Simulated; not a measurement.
# N6Mg6B2, PBE: a self-consistent calculation at fixed positions

Program: an electronic-structure code (development build), plane waves with its own PAW datasets. The cell is strained, with displaced atoms. It was generated, and needn't be a real material.

## Input

Lengths are in Å, energies in eV and positions fractional. Keys for the starting density, mixing and convergence are left out.

```yaml
crystal:
  lattice:
    - [1.782054, 3.141168, -0.016235]
    - [-1.808679, 3.156546, -0.044897]
    - [0.129666, -0.159672, 16.504914]
  atoms:
    - { symbol: "N", position: [0.330192, 0.341559, 0.249752] }
    - { symbol: "N", position: [0.675415, 0.654562, 0.748138] }
    - { symbol: "N", position: [0.979766, 0.00243, 0.082186] }
    - { symbol: "N", position: [0.996213, 0.995619, 0.583656] }
    - { symbol: "N", position: [0.027254, 0.996326, 0.414369] }
    - { symbol: "N", position: [0.033616, 0.980111, 0.918821] }
    - { symbol: Mg, position: [0.313976, 0.334492, 0.120197] }
    - { symbol: Mg, position: [0.675085, 0.648022, 0.628245] }
    - { symbol: Mg, position: [0.33636, 0.327421, 0.379163] }
    - { symbol: Mg, position: [0.63783, 0.691893, 0.878387] }
    - { symbol: Mg, position: [0.968755, 0.010682, 0.24742] }
    - { symbol: Mg, position: [0.013897, 0.017674, 0.755749] }
    - { symbol: B, position: [0.030388, 0.964553, 0.997861] }
    - { symbol: B, position: [0.989087, 0.011994, 0.498821] }
kpoints:
  mp_grid: { grid: [6, 6, 1], shift: [0.5, 0.5, 0.0] }
magnetization:
  spin_polarized: false
scf:
  occupations: { method: cold, width: 0.0157 }
  lower_state_search: "off"
hamiltonian:
  pseudopotentials: { kind: paw }
  xc: pbe
basis:
  ecutwfc: 420
```

## Result

- Free energy: -14169.7986 eV per cell, -1012.1285 eV per atom (its zero depends on the PAW datasets)
- Energy extrapolated to zero smearing: -14169.7986 eV per cell
- Valence electrons: 96
- k-points at the start of the run: 18
- Spin: not polarised

Electrons near each atom are the smooth valence density's integral over a sphere (radii in Å: N 1.02, Mg 1.40, B 1.15). The spheres may overlap, only waves up to 11 Å⁻¹ are summed, and the values aren't ionic charges.

| Atom | Electrons |
|---|---|
| N 1 | 4.87 |
| N 2 | 4.91 |
| N 3 | 5.07 |
| N 4 | 5.05 |
| N 5 | 5.08 |
| N 6 | 5.20 |
| Mg 7 | 9.27 |
| Mg 8 | 9.37 |
| Mg 9 | 9.29 |
| Mg 10 | 9.33 |
| Mg 11 | 9.44 |
| Mg 12 | 9.45 |
| B 13 | 4.30 |
| B 14 | 3.95 |

Long-wave Fourier components of the smooth valence density, as its integral over the cell times exp(-iG·r), in electrons:

| h k l | d, Å | Re | Im |
|---|---|---|---|
| 0 0 1 | 16.501 | 0.85 | 0.29 |
| 0 0 2 | 8.251 | -12.6 | 0.34 |
| 0 0 3 | 5.500 | 0.14 | -0.88 |
| 0 0 4 | 4.125 | -11.9 | 0.84 |
| 0 0 5 | 3.300 | 0.98 | -1.24 |
| 1 1 0 | 3.148 | 13.3 | -1.55 |
| 0 1 0 | 3.130 | 13.5 | -0.61 |
| 1 0 0 | 3.108 | 13.3 | -1.07 |
| 1 1 -1 | 3.104 | -26.3 | -0.58 |
| 0 1 -1 | 3.088 | 24.9 | 1.70 |
| 1 1 1 | 3.082 | 25.8 | 0.75 |
| 0 1 1 | 3.062 | -22.1 | 1.21 |
| 1 0 1 | 3.056 | -21.3 | -1.92 |
| 1 0 -1 | 3.052 | 21.3 | -0.13 |

This state isn't known to be the ground state.
